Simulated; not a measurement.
# Sb8S4, PBEsol: a self-consistent calculation at fixed positions

Program: an electronic-structure code (development build), plane waves with its own PAW datasets. The cell is a known structure type with other elements put in, at an estimated volume. It was generated, and needn't be a real material.

## Input

Lengths are in Å, energies in eV and positions fractional. Keys for the starting density, mixing and convergence are left out.

```yaml
crystal:
  lattice:
    - [4.530609, 0.0, 0.0]
    - [0.0, 7.420732, 0.0]
    - [-1.392892, 0.0, 8.304431]
  atoms:
    - { symbol: Sb, position: [0.7637, 0.0169, 0.3075] }
    - { symbol: Sb, position: [0.7363, 0.5169, 0.1925] }
    - { symbol: Sb, position: [0.2363, 0.9831, 0.6925] }
    - { symbol: Sb, position: [0.2637, 0.4831, 0.8075] }
    - { symbol: Sb, position: [0.2897, 0.3213, 0.4362] }
    - { symbol: Sb, position: [0.2103, 0.8213, 0.0638] }
    - { symbol: Sb, position: [0.7103, 0.6787, 0.5638] }
    - { symbol: Sb, position: [0.7897, 0.1787, 0.9362] }
    - { symbol: S, position: [0.3694, 0.238, 0.1306] }
    - { symbol: S, position: [0.1306, 0.738, 0.3694] }
    - { symbol: S, position: [0.6306, 0.762, 0.8694] }
    - { symbol: S, position: [0.8694, 0.262, 0.6306] }
kpoints:
  mp_grid: { grid: [4, 3, 2], shift: [0.5, 0.5, 0.5] }
magnetization:
  spin_polarized: false
scf:
  occupations: { method: fermi_dirac, width: 0.0113 }
  lower_state_search: "off"
hamiltonian:
  pseudopotentials: { kind: paw }
  xc: pbesol
basis:
  ecutwfc: 420
```

## Result

- Free energy: -54801.5479 eV per cell, -4566.7957 eV per atom (its zero depends on the PAW datasets)
- Energy extrapolated to zero smearing: -54801.5474 eV per cell
- Valence electrons: 144
- k-points at the start of the run: 8
- Spin: not polarised

Electrons near each atom are the smooth valence density's integral over a sphere (radii in Å: Sb 1.40, S 1.32). The spheres may overlap, only waves up to 11 Å⁻¹ are summed, and the values aren't ionic charges.

| Atom | Electrons |
|---|---|
| Sb 1 | 12.97 |
| Sb 2 | 12.97 |
| Sb 3 | 12.97 |
| Sb 4 | 12.97 |
| Sb 5 | 12.93 |
| Sb 6 | 12.93 |
| Sb 7 | 12.93 |
| Sb 8 | 12.93 |
| S 9 | 5.31 |
| S 10 | 5.31 |
| S 11 | 5.31 |
| S 12 | 5.31 |

Long-wave Fourier components of the smooth valence density, as its integral over the cell times exp(-iG·r), in electrons:

| h k l | d, Å | Re | Im |
|---|---|---|---|
| 0 1 1 | 5.533 | 3.26 | 0.00 |
| 0 1 -1 | 5.533 | 3.26 | 0.00 |
| 1 0 -1 | 4.238 | -14.7 | 0.00 |
| 0 0 2 | 4.152 | -3.55 | 0.00 |
| 1 1 0 | 3.828 | 7.28 | 0.00 |
| 1 -1 0 | 3.828 | 7.28 | 0.00 |
| 0 2 0 | 3.710 | 1.02 | 0.00 |
| 1 0 1 | 3.688 | 17.0 | 0.00 |
| 1 1 -1 | 3.680 | 14.6 | 0.00 |
| 1 -1 -1 | 3.680 | -14.6 | 0.00 |
| 0 1 2 | 3.623 | 15.6 | 0.00 |
| 0 1 -2 | 3.623 | -15.6 | 0.00 |
| 0 2 1 | 3.388 | 2.77 | 0.00 |
| 0 2 -1 | 3.388 | -2.77 | 0.00 |

This state isn't known to be the ground state.
